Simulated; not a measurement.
# Br6La6B2C2, PBE: a self-consistent calculation at fixed positions

Program: an electronic-structure code (development build), plane waves with its own PAW datasets. The cell is a known structure type with other elements put in, then strained and with its atoms displaced. It was generated, and needn't be a real material.

## Input

Lengths are in Å, energies in eV and positions fractional. Keys for the starting density, mixing and convergence are left out.

```yaml
crystal:
  lattice:
    - [8.322829, -0.060124, -0.042514]
    - [-0.028453, 3.917059, -0.00035]
    - [-2.215, 0.014583, 11.260816]
  atoms:
    - { symbol: Br, position: [0.65968, 0.769617, 0.582651] }
    - { symbol: Br, position: [0.325545, 0.290291, 0.430995] }
    - { symbol: La, position: [0.280153, 0.793819, 0.615108] }
    - { symbol: La, position: [0.728427, 0.266947, 0.414526] }
    - { symbol: Br, position: [0.103957, 0.261726, 0.117322] }
    - { symbol: Br, position: [0.925079, 0.774753, 0.875924] }
    - { symbol: La, position: [0.588976, 0.244644, 0.800412] }
    - { symbol: La, position: [0.373516, 0.775691, 0.191127] }
    - { symbol: Br, position: [0.031361, 0.280279, 0.669051] }
    - { symbol: Br, position: [0.97908, 0.743468, 0.362722] }
    - { symbol: La, position: [0.200139, 0.245015, 0.890195] }
    - { symbol: La, position: [0.802444, 0.739975, 0.114275] }
    - { symbol: B, position: [0.496335, 0.223687, 0.042706] }
    - { symbol: B, position: [0.459073, 0.710536, 0.960006] }
    - { symbol: C, position: [0.406911, 0.797278, 0.82243] }
    - { symbol: C, position: [0.605209, 0.214584, 0.188753] }
kpoints:
  mp_grid: { grid: [3, 5, 2], shift: [0.0, 0.5, 0.5] }
magnetization:
  spin_polarized: false
scf:
  occupations: { method: fermi_dirac }
  lower_state_search: "off"
hamiltonian:
  pseudopotentials: { kind: paw }
  xc: pbe
basis:
  ecutwfc: 420
```

## Result

- Free energy: -55030.1072 eV per cell, -3439.3817 eV per atom (its zero depends on the PAW datasets)
- Energy extrapolated to zero smearing: -55029.9989 eV per cell
- Valence electrons: 122
- k-points at the start of the run: 15
- Spin: not polarised

Electrons near each atom are the smooth valence density's integral over a sphere (radii in Å: Br 1.40, La 1.40, B 1.15, C 1.06). The spheres may overlap, only waves up to 11 Å⁻¹ are summed, and the values aren't ionic charges.

| Atom | Electrons |
|---|---|
| Br 1 | 6.22 |
| Br 2 | 6.18 |
| La 3 | 8.36 |
| La 4 | 8.28 |
| Br 5 | 6.25 |
| Br 6 | 6.20 |
| La 7 | 8.34 |
| La 8 | 8.28 |
| Br 9 | 6.26 |
| Br 10 | 6.18 |
| La 11 | 8.41 |
| La 12 | 8.22 |
| B 13 | 2.70 |
| B 14 | 2.89 |
| C 15 | 3.92 |
| C 16 | 3.63 |

Long-wave Fourier components of the smooth valence density, as its integral over the cell times exp(-iG·r), in electrons:

| h k l | d, Å | Re | Im |
|---|---|---|---|
| 0 0 1 | 11.249 | 5.12 | 2.79 |
| 1 0 0 | 8.158 | -6.77 | -3.94 |
| 1 0 -1 | 7.330 | -7.48 | -1.82 |
| 1 0 1 | 6.058 | 7.34 | -4.00 |
| 0 0 2 | 5.625 | -2.38 | -1.05 |
| 1 0 -2 | 5.130 | 5.11 | -0.46 |
| 1 0 2 | 4.254 | 0.81 | 2.67 |
| 2 0 -1 | 4.104 | 0.94 | -2.65 |
| 2 0 0 | 4.079 | -5.59 | 0.77 |
| 0 1 0 | 3.917 | 2.20 | -0.33 |
| 0 0 3 | 3.750 | -13.6 | -3.40 |
| 0 1 -1 | 3.699 | -1.00 | -1.48 |
| 0 1 1 | 3.699 | 3.61 | 1.95 |
| 1 0 -3 | 3.696 | -1.20 | 0.28 |

This state isn't known to be the ground state.
